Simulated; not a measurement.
# Y4O8Ti4, PBE +U: a self-consistent calculation at fixed positions

Program: an electronic-structure code (development build), plane waves with its own PAW datasets. The cell is a known structure type with other elements put in, at an estimated volume. It was generated, and needn't be a real material.

## Input

Lengths are in Å, energies in eV and positions fractional. Keys for the starting density, mixing and convergence are left out.

```yaml
crystal:
  lattice:
    - [1.77703579, 3.07791134, 11.45253014]
    - [-1.77703579, 3.07791134, 0.0]
    - [1.77703579, 3.07791134, -11.45253014]
  atoms:
    - { symbol: "Y", position: [0.0, 0.0, 0.0], spin: 0.0 }
    - { symbol: "Y", position: [0.5, 0.0, 0.5], spin: 0.0 }
    - { symbol: "Y", position: [0.25, 0.0, 0.75], spin: 0.0 }
    - { symbol: "Y", position: [0.75, 0.0, 0.25], spin: 0.0 }
    - { symbol: O, position: [0.2119, 0.3334, 0.1214], spin: 0.0 }
    - { symbol: O, position: [0.7119, 0.3334, 0.6214], spin: 0.0 }
    - { symbol: O, position: [0.12855, 0.6667, 0.53805], spin: 0.0 }
    - { symbol: O, position: [0.62855, 0.6667, 0.03805], spin: 0.0 }
    - { symbol: O, position: [0.3714, 0.3334, 0.9619], spin: 0.0 }
    - { symbol: O, position: [0.8714, 0.3334, 0.4619], spin: 0.0 }
    - { symbol: O, position: [0.2881, 0.6667, 0.3786], spin: 0.0 }
    - { symbol: O, position: [0.7881, 0.6667, 0.8786], spin: 0.0 }
    - { symbol: Ti, position: [0.29165, 0.3334, 0.04165], spin: 1.0 }
    - { symbol: Ti, position: [0.79165, 0.3334, 0.54165], spin: 1.0 }
    - { symbol: Ti, position: [0.2083, 0.6667, 0.4583], spin: 1.0 }
    - { symbol: Ti, position: [0.7083, 0.6667, 0.9583], spin: 1.0 }
kpoints:
  mp_grid: { grid: [3, 6, 3], shift: [0.5, 0.0, 0.5] }
magnetization:
  spin_polarized: true
scf:
  occupations: { method: fermi_dirac, width: 0.1479 }
  lower_state_search: full
hamiltonian:
  pseudopotentials: { kind: paw }
  xc: pbe
  hubbard:
    projectors: all-electron-ortho-atomic
    sites:
      - { species: Ti, l: d, u_eff: 1.75 }
      - { species: O, l: p, u_eff: 0.0 }
    v: [{ species: [Ti, O], l: [d, p], v: 0.32, r_cut: 2.192 }]
basis:
  ecutwfc: 420
```

## Result

- Free energy: -29950.7581 eV per cell, -1871.9224 eV per atom (its zero depends on the PAW datasets)
- Energy extrapolated to zero smearing: -29950.6015 eV per cell
- Valence electrons: 140
- k-points at the start of the run: 28 (the crystal's symmetry wasn't imposed)
- Spin: collinear
- Total spin moment of the cell: about 0.0 μB

Electrons near each atom are the smooth valence density's integral over a sphere (radii in Å: Y 1.40, O 0.95, Ti 1.40). The spheres may overlap, only waves up to 11 Å⁻¹ are summed, and the values aren't ionic charges. The spin moments are the program's own, from other spheres that don't overlap.

| Atom | Electrons | Spin moment, μB |
|---|---|---|
| Y 1 | 9.02 | 0.01 |
| Y 2 | 9.02 | -0.01 |
| Y 3 | 9.02 | 0.00 |
| Y 4 | 9.02 | 0.00 |
| O 5 | 5.81 | -0.02 |
| O 6 | 5.81 | 0.02 |
| O 7 | 5.81 | 0.02 |
| O 8 | 5.81 | -0.02 |
| O 9 | 5.81 | -0.02 |
| O 10 | 5.81 | 0.02 |
| O 11 | 5.81 | 0.02 |
| O 12 | 5.81 | -0.02 |
| Ti 13 | 11.51 | 0.72 |
| Ti 14 | 11.51 | -0.72 |
| Ti 15 | 11.51 | -0.72 |
| Ti 16 | 11.51 | 0.72 |

Long-wave Fourier components of the smooth valence density, as its integral over the cell times exp(-iG·r), in electrons:

| h k l | d, Å | Re | Im |
|---|---|---|---|
| 2 0 -2 | 5.726 | 12.0 | 0.00 |
| 0 1 0 | 3.078 | -11.4 | 0.01 |
| 1 0 1 | 3.078 | -11.3 | -0.01 |
| 1 1 1 | 3.078 | -11.3 | 0.00 |
| 0 0 2 | 2.972 | 41.6 | 0.01 |
| 1 1 -1 | 2.972 | -41.7 | 0.01 |
| 2 0 0 | 2.972 | -41.6 | -0.01 |
| 1 -1 -1 | 2.972 | 41.7 | 0.01 |
| 0 1 2 | 2.972 | -41.7 | 0.01 |
| 2 1 0 | 2.972 | 41.7 | 0.00 |
| 4 0 -4 | 2.863 | 26.0 | 0.00 |
| 1 0 -3 | 2.711 | 24.8 | 0.00 |
| 2 1 -2 | 2.711 | 24.8 | 0.00 |
| 2 -1 -2 | 2.711 | 24.8 | 0.00 |

This state isn't known to be the ground state.
